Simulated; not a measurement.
# Pb2Pd4Gd4, a composed functional: a self-consistent calculation at fixed positions

Program: an electronic-structure code (development build), plane waves with its own PAW datasets. The cell matches entry 1532874 of the Crystallography Open Database, at 0.967 times its volume per atom.

## Input

Lengths are in Å, energies in eV and positions fractional. Keys for the starting density, mixing and convergence are left out.

```yaml
crystal:
  lattice:
    - [7.69504781, 0.0, 0.0]
    - [0.0, 7.69504781, 0.0]
    - [0.0, 0.0, 3.6787013]
  atoms:
    - { symbol: Pb, position: [0.0, 0.0, 0.0] }
    - { symbol: Pb, position: [0.5, 0.5, 0.0] }
    - { symbol: Pd, position: [0.3762, 0.8762, 0.0] }
    - { symbol: Pd, position: [0.1238, 0.3762, 0.0] }
    - { symbol: Pd, position: [0.6238, 0.1238, 0.0] }
    - { symbol: Pd, position: [0.8762, 0.6238, 0.0] }
    - { symbol: Gd, position: [0.1746, 0.6746, 0.5] }
    - { symbol: Gd, position: [0.3254, 0.1746, 0.5] }
    - { symbol: Gd, position: [0.8254, 0.3254, 0.5] }
    - { symbol: Gd, position: [0.6746, 0.8254, 0.5] }
kpoints:
  mp_grid: { grid: [3, 3, 5], shift: [0.5, 0.5, 0.5] }
magnetization:
  spin_polarized: false
scf:
  occupations: { method: cold, width: 0.0185 }
  lower_state_search: "off"
hamiltonian:
  pseudopotentials: { kind: paw }
  xc: { exchange: b88, correlation: vwn5 }
basis:
  ecutwfc: 420
```

## Result

- Free energy: -89991.1871 eV per cell, -8999.1187 eV per atom (its zero depends on the PAW datasets)
- Energy extrapolated to zero smearing: -89991.1880 eV per cell
- Valence electrons: 172
- k-points at the start of the run: 9
- Spin: not polarised

Electrons near each atom are the smooth valence density's integral over a sphere (radii in Å: Pb 1.40, Pd 1.40, Gd 1.40). The spheres may overlap, only waves up to 11 Å⁻¹ are summed, and the values aren't ionic charges.

| Atom | Electrons |
|---|---|
| Pb 1 | 12.20 |
| Pb 2 | 12.20 |
| Pd 3 | 17.48 |
| Pd 4 | 17.48 |
| Pd 5 | 17.48 |
| Pd 6 | 17.48 |
| Gd 7 | 15.98 |
| Gd 8 | 15.98 |
| Gd 9 | 15.98 |
| Gd 10 | 15.98 |

Long-wave Fourier components of the smooth valence density, as the integral over the cell of the density times exp(-iG·r), in electrons:

| h k l | d, Å | Re | Im |
|---|---|---|---|
| 1 1 0 | 5.441 | -21.6 | 0.00 |
| 1 -1 0 | 5.441 | -21.6 | 0.00 |
| 0 2 0 | 3.848 | -9.94 | 0.00 |
| 2 0 0 | 3.848 | -9.94 | 0.00 |
| 0 0 1 | 3.679 | 22.8 | 0.00 |
| 1 2 0 | 3.441 | 2.29 | 0.00 |
| 1 -2 0 | 3.441 | -2.29 | 0.00 |
| 2 1 0 | 3.441 | -2.29 | 0.00 |
| 2 -1 0 | 3.441 | 2.29 | 0.00 |
| 1 1 1 | 3.048 | 0.15 | 0.00 |
| 1 1 -1 | 3.048 | 0.15 | 0.00 |
| 1 -1 1 | 3.048 | 0.15 | 0.00 |
| 1 -1 -1 | 3.048 | 0.15 | 0.00 |
| 2 2 0 | 2.721 | 26.7 | 0.00 |

A later search on this cell and these settings reached a state 81 meV per atom lower, so the state above isn't the ground state. Spin polarisation was switched off, and a magnetic state may lie much lower.
